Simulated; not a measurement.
# Cs2Pb2F6, PBE: a self-consistent calculation at fixed positions

Program: an electronic-structure code (development build), plane waves with its own PAW datasets. The cell matches entry 1525672 of the Crystallography Open Database, at 1.040 times its volume per atom.

## Input

Lengths are in Å, energies in eV and positions fractional. Keys for the starting density, mixing and convergence are left out.

```yaml
crystal:
  lattice:
    - [3.469683, 2.003221, 5.443667]
    - [-3.469683, 2.003221, 5.443667]
    - [0.0, -4.006452, 5.443667]
  atoms:
    - { symbol: Cs, position: [0.2428, 0.2428, 0.2428] }
    - { symbol: Cs, position: [0.7428, 0.7428, 0.7428] }
    - { symbol: Pb, position: [0.9924, 0.9924, 0.9924] }
    - { symbol: Pb, position: [0.4924, 0.4924, 0.4924] }
    - { symbol: F, position: [0.7819, 0.6854, 0.2827] }
    - { symbol: F, position: [0.2827, 0.7819, 0.6854] }
    - { symbol: F, position: [0.6854, 0.2827, 0.7819] }
    - { symbol: F, position: [0.7827, 0.1854, 0.2819] }
    - { symbol: F, position: [0.1854, 0.2819, 0.7827] }
    - { symbol: F, position: [0.2819, 0.7827, 0.1854] }
kpoints:
  mp_grid: { grid: [3, 3, 3], shift: [0.5, 0.5, 0.5] }
magnetization:
  spin_polarized: false
scf:
  occupations: { method: fermi_dirac }
  lower_state_search: "off"
hamiltonian:
  pseudopotentials: { kind: paw }
  xc: pbe
basis:
  ecutwfc: 420
```

## Result

- Free energy: -40013.0188 eV per cell, -4001.3019 eV per atom (its zero depends on the PAW datasets)
- Energy extrapolated to zero smearing: -40013.0188 eV per cell
- Valence electrons: 88
- k-points at the start of the run: 6
- Spin: not polarised

Electrons near each atom are the smooth valence density's integral over a sphere (radii in Å: Cs 1.40, Pb 1.40, F 0.96). The spheres may overlap, only waves up to 11 Å⁻¹ are summed, and the values aren't ionic charges.

| Atom | Electrons |
|---|---|
| Cs 1 | 6.69 |
| Cs 2 | 6.69 |
| Pb 3 | 11.81 |
| Pb 4 | 11.81 |
| F 5 | 6.67 |
| F 6 | 6.67 |
| F 7 | 6.67 |
| F 8 | 6.67 |
| F 9 | 6.67 |
| F 10 | 6.67 |

Long-wave Fourier components of the smooth valence density, as its integral over the cell times exp(-iG·r), in electrons:

| h k l | d, Å | Re | Im |
|---|---|---|---|
| 0 1 1 | 4.840 | 21.6 | -4.21 |
| 1 1 0 | 4.840 | 21.6 | -4.21 |
| 1 0 1 | 4.840 | 21.6 | -4.21 |
| 0 1 -1 | 3.470 | 12.9 | 0.00 |
| 1 0 -1 | 3.470 | 12.9 | 0.00 |
| 1 -1 0 | 3.470 | 12.9 | 0.00 |
| 1 2 1 | 3.377 | 12.8 | -0.09 |
| 2 1 1 | 3.377 | 12.8 | -0.09 |
| 1 1 2 | 3.377 | 12.8 | -0.09 |
| 0 2 1 | 2.926 | -12.5 | -0.01 |
| 1 2 0 | 2.926 | 12.5 | 0.01 |
| 0 1 2 | 2.926 | 12.5 | 0.01 |
| 2 0 1 | 2.926 | 12.5 | 0.01 |
| 2 1 0 | 2.926 | -12.5 | -0.01 |

This state isn't known to be the ground state.
